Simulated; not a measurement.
# PtCoF6, r2SCAN with spin-orbit coupling: a self-consistent calculation at fixed positions

Program: an electronic-structure code (development build), plane waves with its own PAW datasets. The cell is strained, with displaced atoms. It was generated, and needn't be a real material.

## Input

Lengths are in Å, energies in eV and positions fractional. Keys for the starting density, mixing and convergence are left out.

```yaml
crystal:
  lattice:
    - [5.000999, 0.03947, 0.014143]
    - [-2.466317, 4.266637, -0.00866]
    - [-0.009767, -2.859267, 4.521682]
  atoms:
    - { symbol: Pt, position: [0.024028, 0.013833, 0.033922] }
    - { symbol: Co, position: [0.486421, 0.015443, 0.50295], spin: 3, spin_axis: [0.99996, 0.00789, 0.00283] }
    - { symbol: F, position: [0.214138, 0.87035, 0.762827] }
    - { symbol: F, position: [0.870043, 0.084134, 0.738744] }
    - { symbol: F, position: [0.618591, 0.491376, 0.752598] }
    - { symbol: F, position: [0.77035, 0.129628, 0.243255] }
    - { symbol: F, position: [0.131913, 0.929365, 0.255145] }
    - { symbol: F, position: [0.385799, 0.491164, 0.239474] }
kpoints:
  mp_grid: { grid: [4, 5, 4], shift: [0.5, 0.5, 0.0] }
magnetization:
  noncollinear: true
  spin_orbit: true
scf:
  occupations: { method: fermi_dirac, width: 0.1001 }
hamiltonian:
  pseudopotentials: { kind: paw_fr }
  xc: r2scan
basis:
  ecutwfc: 500
```

## Result

- Free energy: -22493.8260 eV per cell, -2811.7282 eV per atom (its zero depends on the PAW datasets)
- Energy extrapolated to zero smearing: -22493.8258 eV per cell
- Valence electrons: 77
- k-points at the start of the run: 80
- Spin: spinor wavefunctions
- Total spin moment of the cell: about (3.0, 0.0, 0.0) μB

Electrons near each atom are the smooth valence density's integral over a sphere (radii in Å: Pt 1.40, Co 1.39, F 0.96). The spheres may overlap, only waves up to 11 Å⁻¹ are summed, and the values aren't ionic charges. The spin moments are the program's own, under a smooth weight round each atom that overlaps its neighbours', so an atom can show some of a neighbour's spin and they needn't add up to the total.

| Atom | Electrons | Spin moment (x, y, z), μB |
|---|---|---|
| Pt 1 | 19.14 | 0.05, -0.01, 0.00 |
| Co 2 | 16.70 | 2.62, 0.02, 0.01 |
| F 3 | 6.87 | 0.10, 0.00, 0.00 |
| F 4 | 6.76 | 0.10, 0.00, 0.00 |
| F 5 | 6.78 | 0.24, 0.00, 0.00 |
| F 6 | 6.85 | 0.11, 0.00, 0.00 |
| F 7 | 7.19 | 0.15, 0.00, 0.00 |
| F 8 | 6.81 | 0.10, 0.00, 0.00 |

Long-wave Fourier components of the smooth valence density, as the integral over the cell of the density times exp(-iG·r), in electrons:

| h k l | d, Å | Re | Im |
|---|---|---|---|
| 0 0 1 | 4.521 | -0.27 | -2.50 |
| 1 0 0 | 4.147 | 0.49 | -2.89 |
| 0 1 -1 | 4.088 | 1.75 | 3.23 |
| 1 -1 0 | 4.084 | 4.34 | -4.15 |
| 1 0 -1 | 3.653 | 29.8 | 0.82 |
| 1 -1 1 | 3.634 | 30.6 | -1.83 |
| 0 1 0 | 3.622 | 32.2 | -3.51 |
| 1 0 1 | 2.680 | 15.7 | -2.53 |
| 0 1 -2 | 2.660 | 16.2 | 2.95 |
| 1 -1 -1 | 2.653 | 15.5 | 3.94 |
| 2 -1 0 | 2.500 | 4.49 | 0.17 |
| 1 1 -1 | 2.498 | 11.8 | -0.77 |
| 1 -2 1 | 2.464 | 3.88 | 1.04 |
| 1 -1 2 | 2.298 | -4.94 | -5.25 |

This state isn't known to be the ground state.
